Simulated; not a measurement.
# In4Au4Ca2, a composed functional: a self-consistent calculation at fixed positions

Program: an electronic-structure code (development build), plane waves with its own PAW datasets. The cell is a known structure type with other elements put in, at an estimated volume. It was generated, and needn't be a real material.

## Input

Lengths are in Å, energies in eV and positions fractional. Keys for the starting density, mixing and convergence are left out.

```yaml
crystal:
  lattice:
    - [4.133918, 0.0, 0.0]
    - [-2.066959, 3.580082, 0.0]
    - [0.0, 0.0, 17.664972]
  atoms:
    - { symbol: In, position: [0.33333, 0.66667, 0.17198] }
    - { symbol: In, position: [0.66667, 0.33333, 0.67198] }
    - { symbol: In, position: [0.33333, 0.66667, 0.32802] }
    - { symbol: In, position: [0.66667, 0.33333, 0.82802] }
    - { symbol: Au, position: [0.33333, 0.66667, 0.60362] }
    - { symbol: Au, position: [0.66667, 0.33333, 0.10362] }
    - { symbol: Au, position: [0.33333, 0.66667, 0.89638] }
    - { symbol: Au, position: [0.66667, 0.33333, 0.39638] }
    - { symbol: Ca, position: [0.0, 0.0, 0.0] }
    - { symbol: Ca, position: [0.0, 0.0, 0.5] }
kpoints:
  mp_grid: { grid: [3, 3, 1], shift: [0, 0, 0] }
magnetization:
  spin_polarized: false
scf:
  occupations: { method: gaussian, width: 0.0149 }
hamiltonian:
  pseudopotentials: { kind: paw }
  xc:
    exchange: hjs_pbesol
    correlation: pbesol
    exx: { coeff: 0.152, omega: 0.18 }
basis:
  ecutwfc: 420
```

## Result

The hybrid ran on the mesh above. Its free energy and density were then corrected to a 5×5×1 mesh, by adding the change that a PBEsol run showed between the two meshes.

- Free energy: -77882.2075 eV per cell, -7788.2208 eV per atom (its zero depends on the PAW datasets)
- Valence electrons: 148
- k-points at the start of the run: 3
- Spin: not polarised

Electrons near each atom are the smooth valence density's integral over a sphere (radii in Å: In 1.40, Au 1.40, Ca 1.40). The spheres may overlap, only waves up to 11 Å⁻¹ are summed, and the values aren't ionic charges.

| Atom | Electrons |
|---|---|
| In 1 | 11.54 |
| In 2 | 11.54 |
| In 3 | 11.54 |
| In 4 | 11.54 |
| Au 5 | 17.98 |
| Au 6 | 17.98 |
| Au 7 | 17.98 |
| Au 8 | 17.98 |
| Ca 9 | 8.44 |
| Ca 10 | 8.44 |

Long-wave Fourier components of the smooth valence density, as its integral over the cell times exp(-iG·r), in electrons:

| h k l | d, Å | Re | Im |
|---|---|---|---|
| 0 0 2 | 8.832 | 10.4 | 0.00 |
| 0 0 4 | 4.416 | -52.2 | 0.00 |
| 0 1 0 | 3.580 | -31.5 | 0.00 |
| 1 0 0 | 3.580 | -31.5 | 0.00 |
| 1 -1 0 | 3.580 | -31.5 | 0.00 |
| 0 1 1 | 3.509 | -1.69 | 0.00 |
| 0 1 -1 | 3.509 | 1.69 | 0.00 |
| 1 0 1 | 3.509 | 1.69 | 0.00 |
| 1 0 -1 | 3.509 | -1.69 | 0.00 |
| 1 -1 1 | 3.509 | -1.69 | 0.00 |
| 1 -1 -1 | 3.509 | 1.69 | 0.00 |
| 0 1 2 | 3.318 | 14.4 | 0.00 |
| 0 1 -2 | 3.318 | 14.4 | 0.00 |
| 1 0 2 | 3.318 | 14.4 | 0.00 |

This state isn't known to be the ground state.
